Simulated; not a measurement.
# Ag2As4Ce2, PBE: a self-consistent calculation at fixed positions

Program: an electronic-structure code (development build), plane waves with its own PAW datasets. The cell matches entry 1525868 of the Crystallography Open Database, at 0.973 times its volume per atom.

## Input

Lengths are in Å, energies in eV and positions fractional. Keys for the starting density, mixing and convergence are left out.

```yaml
crystal:
  lattice:
    - [4.041127, 0.0, 0.0]
    - [0.0, 4.041127, 0.0]
    - [0.0, 0.0, 10.431791]
  atoms:
    - { symbol: Ag, position: [0.75, 0.25, 0.0] }
    - { symbol: Ag, position: [0.25, 0.75, 0.0] }
    - { symbol: As, position: [0.25, 0.25, 0.1747] }
    - { symbol: As, position: [0.75, 0.75, 0.8253] }
    - { symbol: Ce, position: [0.25, 0.25, 0.7293] }
    - { symbol: Ce, position: [0.75, 0.75, 0.2707] }
    - { symbol: As, position: [0.75, 0.25, 0.5] }
    - { symbol: As, position: [0.25, 0.75, 0.5] }
kpoints:
  mp_grid: { grid: [5, 5, 2], shift: [0.5, 0.5, 0.0] }
magnetization:
  spin_polarized: false
scf:
  occupations: { method: fermi_dirac }
  lower_state_search: "off"
hamiltonian:
  pseudopotentials: { kind: paw }
  xc: pbe
basis:
  ecutwfc: 420
```

## Result

- Free energy: -47763.1864 eV per cell, -5970.3983 eV per atom (its zero depends on the PAW datasets)
- Energy extrapolated to zero smearing: -47762.9888 eV per cell
- Valence electrons: 122
- k-points at the start of the run: 12
- Spin: not polarised

Electrons near each atom are the smooth valence density's integral over a sphere (radii in Å: Ag 1.40, As 1.40, Ce 1.40). The spheres may overlap, only waves up to 11 Å⁻¹ are summed, and the values aren't ionic charges.

| Atom | Electrons |
|---|---|
| Ag 1 | 18.20 |
| Ag 2 | 18.20 |
| As 3 | 14.18 |
| As 4 | 14.18 |
| Ce 5 | 9.34 |
| Ce 6 | 9.34 |
| As 7 | 13.94 |
| As 8 | 13.94 |

Long-wave Fourier components of the smooth valence density, as the integral over the cell of the density times exp(-iG·r), in electrons:

| h k l | d, Å | Re | Im |
|---|---|---|---|
| 0 0 1 | 10.432 | 18.0 | 0.00 |
| 0 0 2 | 5.216 | 27.1 | 0.00 |
| 0 1 1 | 3.768 | -7.99 | 0.00 |
| 0 1 -1 | 3.768 | 7.99 | 0.00 |
| 1 0 1 | 3.768 | -7.99 | 0.00 |
| 1 0 -1 | 3.768 | 7.99 | 0.00 |
| 0 0 3 | 3.477 | -11.6 | 0.00 |
| 0 1 2 | 3.195 | -19.6 | 0.00 |
| 0 1 -2 | 3.195 | 19.6 | 0.00 |
| 1 0 2 | 3.195 | -19.6 | 0.00 |
| 1 0 -2 | 3.195 | 19.6 | 0.00 |
| 1 1 0 | 2.857 | 16.1 | 0.00 |
| 1 -1 0 | 2.857 | -16.1 | 0.00 |
| 1 1 1 | 2.756 | -2.92 | 0.00 |

This state isn't known to be the ground state. Spin polarisation was switched off, and a magnetic state may lie much lower.
